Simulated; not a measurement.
# F6TlY3, PBEsol: a self-consistent calculation at fixed positions

Program: an electronic-structure code (development build), plane waves with its own PAW datasets. The cell is a known structure type with other elements put in, then strained and with its atoms displaced. It was generated, and needn't be a real material.

## Input

Lengths are in Å, energies in eV and positions fractional. Keys for the starting density, mixing and convergence are left out.

```yaml
crystal:
  lattice:
    - [0.019806, 6.404835, -0.016503]
    - [6.426088, 0.019806, -0.031266]
    - [3.245142, 3.224035, -4.554458]
  atoms:
    - { symbol: F, position: [0.979863, 0.298577, 0.019127] }
    - { symbol: F, position: [0.310546, 0.041229, 0.974824] }
    - { symbol: F, position: [0.004497, 0.712175, 0.996826] }
    - { symbol: F, position: [0.711461, 0.95002, 0.019971] }
    - { symbol: Tl, position: [0.011082, 0.020614, 0.982302] }
    - { symbol: F, position: [0.230437, 0.194247, 0.601468] }
    - { symbol: F, position: [0.782639, 0.777016, 0.416048] }
    - { symbol: "Y", position: [0.545117, 0.53127, 0.951554] }
    - { symbol: "Y", position: [0.753297, 0.250879, 0.478248] }
    - { symbol: "Y", position: [0.230724, 0.761227, 0.488049] }
kpoints:
  mp_grid: { grid: [4, 4, 4], shift: [0.5, 0.0, 0.0] }
magnetization:
  spin_polarized: false
scf:
  occupations: { method: fermi_dirac }
  lower_state_search: "off"
hamiltonian:
  pseudopotentials: { kind: paw }
  xc: pbesol
basis:
  ecutwfc: 420
```

## Result

- Free energy: -27477.7716 eV per cell, -2747.7772 eV per atom (its zero depends on the PAW datasets)
- Energy extrapolated to zero smearing: -27477.6266 eV per cell
- Valence electrons: 88
- k-points at the start of the run: 32
- Spin: not polarised

Electrons near each atom are the smooth valence density's integral over a sphere (radii in Å: F 0.96, Tl 1.40, Y 1.40). The spheres may overlap, only waves up to 11 Å⁻¹ are summed, and the values aren't ionic charges.

| Atom | Electrons |
|---|---|
| F 1 | 6.78 |
| F 2 | 6.78 |
| F 3 | 6.77 |
| F 4 | 6.81 |
| Tl 5 | 13.26 |
| F 6 | 6.88 |
| F 7 | 6.74 |
| Y 8 | 8.73 |
| Y 9 | 8.65 |
| Y 10 | 8.65 |

Long-wave Fourier components of the smooth valence density, as its integral over the cell times exp(-iG·r), in electrons:

| h k l | d, Å | Re | Im |
|---|---|---|---|
| 0 1 1 | 5.266 | 13.6 | -0.04 |
| 1 0 1 | 5.243 | 17.3 | -0.21 |
| 0 1 0 | 5.218 | 14.9 | 1.06 |
| 1 0 0 | 5.217 | 14.7 | 2.50 |
| 1 1 1 | 4.550 | 5.79 | -3.67 |
| 0 0 1 | 4.530 | 16.1 | 1.87 |
| 1 -1 0 | 4.522 | 10.1 | -3.33 |
| 1 1 2 | 3.228 | 8.51 | 4.34 |
| 0 2 1 | 3.213 | 36.0 | 1.94 |
| 1 -1 -1 | 3.206 | 7.11 | -2.36 |
| 2 0 1 | 3.202 | 35.4 | 0.81 |
| 1 -1 1 | 3.195 | 13.1 | 6.00 |
| 1 1 0 | 3.194 | 4.29 | -4.13 |
| 1 2 2 | 2.752 | -7.45 | 0.79 |

This state isn't known to be the ground state.
